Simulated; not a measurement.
# AlPd, r2SCAN: a self-consistent calculation at fixed positions

Program: an electronic-structure code (development build), plane waves with its own PAW datasets. The cell is a known structure type with other elements put in, then strained and with its atoms displaced. It was generated, and needn't be a real material.

## Input

Lengths are in Å, energies in eV and positions fractional. Keys for the starting density, mixing and convergence are left out.

```yaml
crystal:
  lattice:
    - [3.049861, -0.036065, 0.017775]
    - [-0.036065, 3.158302, -0.063521]
    - [0.017775, -0.063521, 3.182358]
  atoms:
    - { symbol: Al, position: [0.009094, 0.001387, 0.010765] }
    - { symbol: Pd, position: [0.475315, 0.501403, 0.517712] }
kpoints:
  mp_grid: { grid: [6, 6, 6], shift: [0.5, 0.0, 0.0] }
magnetization:
  spin_polarized: false
scf:
  occupations: { method: fermi_dirac, width: 0.1232 }
  lower_state_search: "off"
hamiltonian:
  pseudopotentials: { kind: paw }
  xc: r2scan
basis:
  ecutwfc: 500
```

## Result

- Free energy: -7527.8270 eV per cell, -3763.9135 eV per atom (its zero depends on the PAW datasets)
- Energy extrapolated to zero smearing: -7527.8043 eV per cell
- Valence electrons: 21
- k-points at the start of the run: 108
- Spin: not polarised

Electrons near each atom are the smooth valence density's integral over a sphere (radii in Å: Al 1.40, Pd 1.40). The spheres may overlap, only waves up to 11 Å⁻¹ are summed, and the values aren't ionic charges.

| Atom | Electrons |
|---|---|
| Al 1 | 2.12 |
| Pd 2 | 17.43 |

Long-wave Fourier components of the smooth valence density, as its integral over the cell times exp(-iG·r), in electrons:

| h k l | d, Å | Re | Im |
|---|---|---|---|
| 0 0 1 | 3.180 | -11.5 | 1.32 |
| 0 1 0 | 3.156 | -11.6 | 0.10 |
| 1 0 0 | 3.049 | -11.2 | -1.88 |
| 0 1 -1 | 2.286 | 8.77 | 0.90 |
| 1 -1 0 | 2.218 | 8.33 | 1.39 |
| 1 0 1 | 2.213 | 8.41 | 0.38 |
| 0 1 1 | 2.197 | 8.26 | -1.00 |
| 1 0 -1 | 2.189 | 7.98 | 2.20 |
| 1 1 0 | 2.168 | 8.08 | 1.21 |
| 1 -1 1 | 1.851 | -6.67 | -0.33 |
| 1 1 -1 | 1.808 | -6.22 | -1.60 |
| 1 -1 -1 | 1.790 | -6.08 | -1.67 |
| 1 1 1 | 1.775 | -6.21 | -0.19 |
| 0 0 2 | 1.590 | 4.60 | -1.05 |

This state isn't known to be the ground state.
